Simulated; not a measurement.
# Ca8Lu4H4, a composed functional: a self-consistent calculation at fixed positions

Program: an electronic-structure code (development build), plane waves with its own PAW datasets. The cell is a known structure type with other elements put in, then strained and with its atoms displaced. It was generated, and needn't be a real material.

## Input

Lengths are in Å, energies in eV and positions fractional. Keys for the starting density, mixing and convergence are left out.

```yaml
crystal:
  lattice:
    - [0.008122, 5.484694, 5.466008]
    - [5.461725, 0.013467, 5.460664]
    - [5.467194, 5.484818, 0.007998]
  atoms:
    - { symbol: Ca, position: [0.24334, 0.230827, 0.227405] }
    - { symbol: Ca, position: [0.216059, 0.756594, 0.758713] }
    - { symbol: Ca, position: [0.23854, 0.249476, 0.785887] }
    - { symbol: Ca, position: [0.740323, 0.225181, 0.768627] }
    - { symbol: Ca, position: [0.799803, 0.23337, 0.218855] }
    - { symbol: Ca, position: [0.772143, 0.753316, 0.757758] }
    - { symbol: Ca, position: [0.260184, 0.792154, 0.218314] }
    - { symbol: Ca, position: [0.747905, 0.749372, 0.220434] }
    - { symbol: Lu, position: [0.00503, 0.016022, 0.989467] }
    - { symbol: Lu, position: [0.501288, 0.012304, 0.986425] }
    - { symbol: Lu, position: [0.000265, 0.001278, 0.506701] }
    - { symbol: Lu, position: [0.996609, 0.512666, 0.994881] }
    - { symbol: H, position: [0.488629, 0.520513, 0.479802] }
    - { symbol: H, position: [0.006449, 0.491645, 0.493553] }
    - { symbol: H, position: [0.493338, 0.524861, 0.986731] }
    - { symbol: H, position: [0.511008, 0.989571, 0.500551] }
kpoints:
  mp_grid: { grid: [3, 3, 3], shift: [0.5, 0.5, 0.5] }
magnetization:
  spin_polarized: false
scf:
  occupations: { method: gaussian, width: 0.2124 }
  lower_state_search: "off"
hamiltonian:
  pseudopotentials: { kind: paw }
  xc: { exchange: r2scan, correlation: pbesol }
basis:
  ecutwfc: 500
```

## Result

- Free energy: -73663.0568 eV per cell, -4603.9410 eV per atom (its zero depends on the PAW datasets)
- Energy extrapolated to zero smearing: -73662.9871 eV per cell
- Valence electrons: 184
- k-points at the start of the run: 14
- Spin: not polarised

Electrons near each atom are the smooth valence density's integral over a sphere (radii in Å: Ca 1.40, Lu 1.40, H 0.66). The spheres may overlap, only waves up to 11 Å⁻¹ are summed, and the values aren't ionic charges.

| Atom | Electrons |
|---|---|
| Ca 1 | 8.86 |
| Ca 2 | 8.83 |
| Ca 3 | 8.88 |
| Ca 4 | 8.82 |
| Ca 5 | 8.87 |
| Ca 6 | 8.82 |
| Ca 7 | 8.80 |
| Ca 8 | 8.75 |
| Lu 9 | 23.39 |
| Lu 10 | 23.54 |
| Lu 11 | 23.37 |
| Lu 12 | 23.50 |
| H 13 | 0.57 |
| H 14 | 0.56 |
| H 15 | 0.57 |
| H 16 | 0.56 |

Long-wave Fourier components of the smooth valence density, as its integral over the cell times exp(-iG·r), in electrons:

| h k l | d, Å | Re | Im |
|---|---|---|---|
| 1 1 1 | 6.323 | -53.9 | -0.13 |
| 0 0 1 | 6.311 | 53.3 | 5.30 |
| 1 0 0 | 6.310 | 48.8 | -0.46 |
| 0 1 0 | 6.302 | 49.3 | -2.21 |
| 1 0 1 | 5.478 | -0.02 | 1.30 |
| 0 1 1 | 5.460 | 0.37 | -2.01 |
| 1 1 0 | 5.459 | -0.86 | -2.05 |
| 1 1 2 | 3.872 | -1.80 | -4.23 |
| 2 1 1 | 3.872 | -1.16 | -1.43 |
| 1 -1 0 | 3.862 | 0.80 | -1.74 |
| 0 1 -1 | 3.862 | 0.81 | -4.57 |
| 1 2 1 | 3.862 | -1.50 | -3.70 |
| 1 0 -1 | 3.860 | 1.05 | -2.26 |
| 2 1 2 | 3.306 | 33.1 | -1.99 |

This state isn't known to be the ground state.
